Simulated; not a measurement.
# Sb4Na4Pd4, PBE with spin-orbit coupling: a self-consistent calculation at fixed positions

Program: an electronic-structure code (development build), plane waves with its own PAW datasets. The cell is a known structure type with other elements put in, at an estimated volume. It was generated, and needn't be a real material.

## Input

Lengths are in Å, energies in eV and positions fractional. Keys for the starting density, mixing and convergence are left out.

```yaml
crystal:
  lattice:
    - [6.909494, 0.0, 0.0]
    - [0.0, 4.349108, 0.0]
    - [0.0, 0.0, 7.980293]
  atoms:
    - { symbol: Sb, position: [0.2584, 0.25, 0.109] }
    - { symbol: Sb, position: [0.2416, 0.75, 0.609] }
    - { symbol: Sb, position: [0.7584, 0.25, 0.391] }
    - { symbol: Sb, position: [0.7416, 0.75, 0.891] }
    - { symbol: Na, position: [0.5201, 0.25, 0.6983] }
    - { symbol: Na, position: [0.9799, 0.75, 0.1983] }
    - { symbol: Na, position: [0.0201, 0.25, 0.8017] }
    - { symbol: Na, position: [0.4799, 0.75, 0.3017] }
    - { symbol: Pd, position: [0.6549, 0.25, 0.068] }
    - { symbol: Pd, position: [0.8451, 0.75, 0.568] }
    - { symbol: Pd, position: [0.1549, 0.25, 0.432] }
    - { symbol: Pd, position: [0.3451, 0.75, 0.932] }
kpoints:
  mp_grid: { grid: [3, 4, 3], shift: [0.0, 0.5, 0.0] }
magnetization:
  noncollinear: true
  spin_orbit: true
scf:
  occupations: { method: fermi_dirac, width: 0.0198 }
hamiltonian:
  pseudopotentials: { kind: paw_fr }
  xc: pbe
basis:
  ecutwfc: 420
```

## Result

- Free energy: -59797.5829 eV per cell, -4983.1319 eV per atom (its zero depends on the PAW datasets)
- Energy extrapolated to zero smearing: -59797.5794 eV per cell
- Valence electrons: 168
- k-points at the start of the run: 8
- Spin: spinor wavefunctions, with every site's spin moment under 0.01 μB

Electrons near each atom are the smooth valence density's integral over a sphere (radii in Å: Sb 1.40, Na 1.40, Pd 1.40). The spheres may overlap, only waves up to 11 Å⁻¹ are summed, and the values aren't ionic charges.

| Atom | Electrons |
|---|---|
| Sb 1 | 13.22 |
| Sb 2 | 13.22 |
| Sb 3 | 13.22 |
| Sb 4 | 13.22 |
| Na 5 | 8.44 |
| Na 6 | 8.44 |
| Na 7 | 8.44 |
| Na 8 | 8.44 |
| Pd 9 | 17.35 |
| Pd 10 | 17.35 |
| Pd 11 | 17.35 |
| Pd 12 | 17.35 |

Long-wave Fourier components of the smooth valence density, as its integral over the cell times exp(-iG·r), in electrons:

| h k l | d, Å | Re | Im |
|---|---|---|---|
| 1 0 1 | 5.224 | -23.6 | 0.00 |
| 1 0 -1 | 5.224 | -23.6 | 0.00 |
| 0 0 2 | 3.990 | 21.8 | 0.00 |
| 0 1 1 | 3.819 | -21.8 | 0.00 |
| 0 1 -1 | 3.819 | 21.8 | 0.00 |
| 1 0 2 | 3.455 | -4.33 | 0.00 |
| 1 0 -2 | 3.455 | 4.33 | 0.00 |
| 2 0 0 | 3.455 | -31.0 | 0.00 |
| 1 1 1 | 3.342 | 7.02 | 0.00 |
| 1 1 -1 | 3.342 | 7.02 | 0.00 |
| 1 -1 1 | 3.342 | -7.02 | 0.00 |
| 1 -1 -1 | 3.342 | -7.02 | 0.00 |
| 2 0 1 | 3.170 | -9.82 | 0.00 |
| 2 0 -1 | 3.170 | 9.82 | 0.00 |

This state isn't known to be the ground state.
